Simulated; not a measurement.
# O10V4Na2, r2SCAN: a self-consistent calculation at fixed positions

Program: an electronic-structure code (development build), plane waves with its own PAW datasets. The cell is strained, with displaced atoms. It was generated, and needn't be a real material.

## Input

Lengths are in Å, energies in eV and positions fractional. Keys for the starting density, mixing and convergence are left out.

```yaml
crystal:
  lattice:
    - [11.13750657, -0.05949958, 0.02277728]
    - [-0.0189833, 3.49995, -0.00401762]
    - [0.00965388, -0.00533717, 4.68980461]
  atoms:
    - { symbol: O, position: [0.00923563, 0.03400739, 0.99167364] }
    - { symbol: O, position: [0.50985544, 0.52050999, 0.01097178] }
    - { symbol: O, position: [0.319813, 0.00698788, 0.96595673] }
    - { symbol: O, position: [0.83017162, 0.51461243, 0.00050462] }
    - { symbol: O, position: [0.14319116, 0.99506029, 0.4584396] }
    - { symbol: O, position: [0.64454572, 0.49959808, 0.52401123] }
    - { symbol: V, position: [0.85845524, 0.01036394, 0.09374959] }
    - { symbol: V, position: [0.35743218, 0.49645661, 0.88687521] }
    - { symbol: Na, position: [0.51392133, 0.00927973, 0.37097279] }
    - { symbol: Na, position: [0.02764128, 0.4953001, 0.62434121] }
    - { symbol: V, position: [0.15800696, 0.99924604, 0.12447269] }
    - { symbol: V, position: [0.66184659, 0.48734642, 0.87507245] }
    - { symbol: O, position: [0.87037396, 0.99710466, 0.40505156] }
    - { symbol: O, position: [0.37564499, 0.49625398, 0.59978203] }
    - { symbol: O, position: [0.68518135, 0.99486066, 0.03645204] }
    - { symbol: O, position: [0.18501035, 0.52384185, 0.95316588] }
kpoints:
  mp_grid: { grid: [2, 5, 4], shift: [0.0, 0.0, 0.0] }
magnetization:
  spin_polarized: false
scf:
  occupations: { method: fermi_dirac }
  lower_state_search: "off"
hamiltonian:
  pseudopotentials: { kind: paw }
  xc: r2scan
basis:
  ecutwfc: 500
```

## Result

- Free energy: -20342.0252 eV per cell, -1271.3766 eV per atom (its zero depends on the PAW datasets)
- Energy extrapolated to zero smearing: -20341.9415 eV per cell
- Valence electrons: 130
- k-points at the start of the run: 22
- Spin: not polarised

Electrons near each atom are the smooth valence density's integral over a sphere (radii in Å: O 0.95, V 1.40, Na 1.40). The spheres may overlap, only waves up to 11 Å⁻¹ are summed, and the values aren't ionic charges.

| Atom | Electrons |
|---|---|
| O 1 | 5.86 |
| O 2 | 5.82 |
| O 3 | 5.90 |
| O 4 | 5.88 |
| O 5 | 5.84 |
| O 6 | 5.72 |
| V 7 | 15.48 |
| V 8 | 15.98 |
| Na 9 | 8.35 |
| Na 10 | 8.40 |
| V 11 | 14.44 |
| V 12 | 13.95 |
| O 13 | 5.99 |
| O 14 | 6.31 |
| O 15 | 5.81 |
| O 16 | 5.81 |

Long-wave Fourier components of the smooth valence density, as the integral over the cell of the density times exp(-iG·r), in electrons:

| h k l | d, Å | Re | Im |
|---|---|---|---|
| 1 0 0 | 11.137 | 0.47 | -0.58 |
| 2 0 0 | 5.569 | -4.65 | -2.86 |
| 0 0 1 | 4.690 | 33.0 | 1.79 |
| 1 0 1 | 4.329 | 6.12 | -8.03 |
| 1 0 -1 | 4.316 | -4.24 | 9.54 |
| 3 0 0 | 3.712 | -1.01 | -1.66 |
| 2 0 1 | 3.594 | -19.4 | 4.68 |
| 2 0 -1 | 3.580 | -16.6 | 7.85 |
| 0 1 0 | 3.500 | 0.00 | -1.25 |
| 1 -1 0 | 3.349 | 19.8 | 0.12 |
| 1 1 0 | 3.329 | 21.2 | -0.89 |
| 2 -1 0 | 2.978 | -0.62 | 1.75 |
| 2 1 0 | 2.949 | 0.45 | -0.68 |
| 3 0 1 | 2.917 | 8.15 | 35.6 |

This state isn't known to be the ground state.
